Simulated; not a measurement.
# V2Y2O8, a composed functional: a self-consistent calculation at fixed positions

Program: an electronic-structure code (development build), plane waves with its own PAW datasets. The cell matches entry 1527821 of the Crystallography Open Database, at 1.015 times its volume per atom.

## Input

Lengths are in Å, energies in eV and positions fractional. Keys for the starting density, mixing and convergence are left out.

```yaml
crystal:
  lattice:
    - [-3.5675695, 3.5675695, 3.1505156]
    - [3.5675695, -3.5675695, 3.1505156]
    - [3.5675695, 3.5675695, -3.1505156]
  atoms:
    - { symbol: V, position: [0.5, 0.5, 0.0] }
    - { symbol: V, position: [0.25, 0.75, 0.5] }
    - { symbol: "Y", position: [0.0, 0.0, 0.0] }
    - { symbol: "Y", position: [0.75, 0.25, 0.5] }
    - { symbol: O, position: [0.54, 0.35, 0.19] }
    - { symbol: O, position: [0.1, 0.41, 0.31] }
    - { symbol: O, position: [0.16, 0.35, 0.81] }
    - { symbol: O, position: [0.1, 0.79, 0.69] }
    - { symbol: O, position: [0.21, 0.9, 0.31] }
    - { symbol: O, position: [0.65, 0.46, 0.81] }
    - { symbol: O, position: [0.59, 0.9, 0.69] }
    - { symbol: O, position: [0.65, 0.84, 0.19] }
kpoints:
  mp_grid: { grid: [4, 4, 4], shift: [0.0, 0.0, 0.0] }
magnetization:
  spin_polarized: false
scf:
  occupations: { method: tetrahedron }
  lower_state_search: "off"
hamiltonian:
  pseudopotentials: { kind: paw }
  xc: { exchange: r2scan, correlation: pbe }
basis:
  ecutwfc: 500
```

## Result

- Free energy: -18118.6971 eV per cell, -1509.8914 eV per atom (its zero depends on the PAW datasets)
- Valence electrons: 96
- k-points at the start of the run: 13
- Spin: not polarised

Electrons near each atom are the smooth valence density's integral over a sphere (radii in Å: V 1.40, Y 1.40, O 0.95). The spheres may overlap, only waves up to 11 Å⁻¹ are summed, and the values aren't ionic charges.

| Atom | Electrons |
|---|---|
| V 1 | 15.72 |
| V 2 | 15.72 |
| Y 3 | 8.75 |
| Y 4 | 8.75 |
| O 5 | 5.84 |
| O 6 | 5.84 |
| O 7 | 5.84 |
| O 8 | 5.84 |
| O 9 | 5.84 |
| O 10 | 5.84 |
| O 11 | 5.84 |
| O 12 | 5.84 |

Long-wave Fourier components of the smooth valence density, as its integral over the cell times exp(-iG·r), in electrons:

| h k l | d, Å | Re | Im |
|---|---|---|---|
| 0 1 -1 | 4.723 | -5.96 | -5.96 |
| 1 0 0 | 4.723 | -5.96 | -5.96 |
| 0 1 0 | 4.723 | -5.96 | 5.96 |
| 1 0 -1 | 4.723 | -5.96 | 5.96 |
| 1 -1 1 | 3.568 | 35.7 | 0.00 |
| 1 -1 -1 | 3.568 | 35.7 | 0.00 |
| 0 1 1 | 2.847 | -8.85 | -8.85 |
| 0 1 -2 | 2.847 | -8.85 | 8.85 |
| 1 0 1 | 2.847 | -8.85 | 8.85 |
| 1 0 -2 | 2.847 | -8.85 | -8.85 |
| 2 -1 0 | 2.847 | -8.85 | 8.85 |
| 1 -2 0 | 2.847 | -8.85 | 8.85 |
| 1 -2 1 | 2.847 | -8.85 | -8.85 |
| 2 -1 -1 | 2.847 | -8.85 | -8.85 |

This state isn't known to be the ground state.
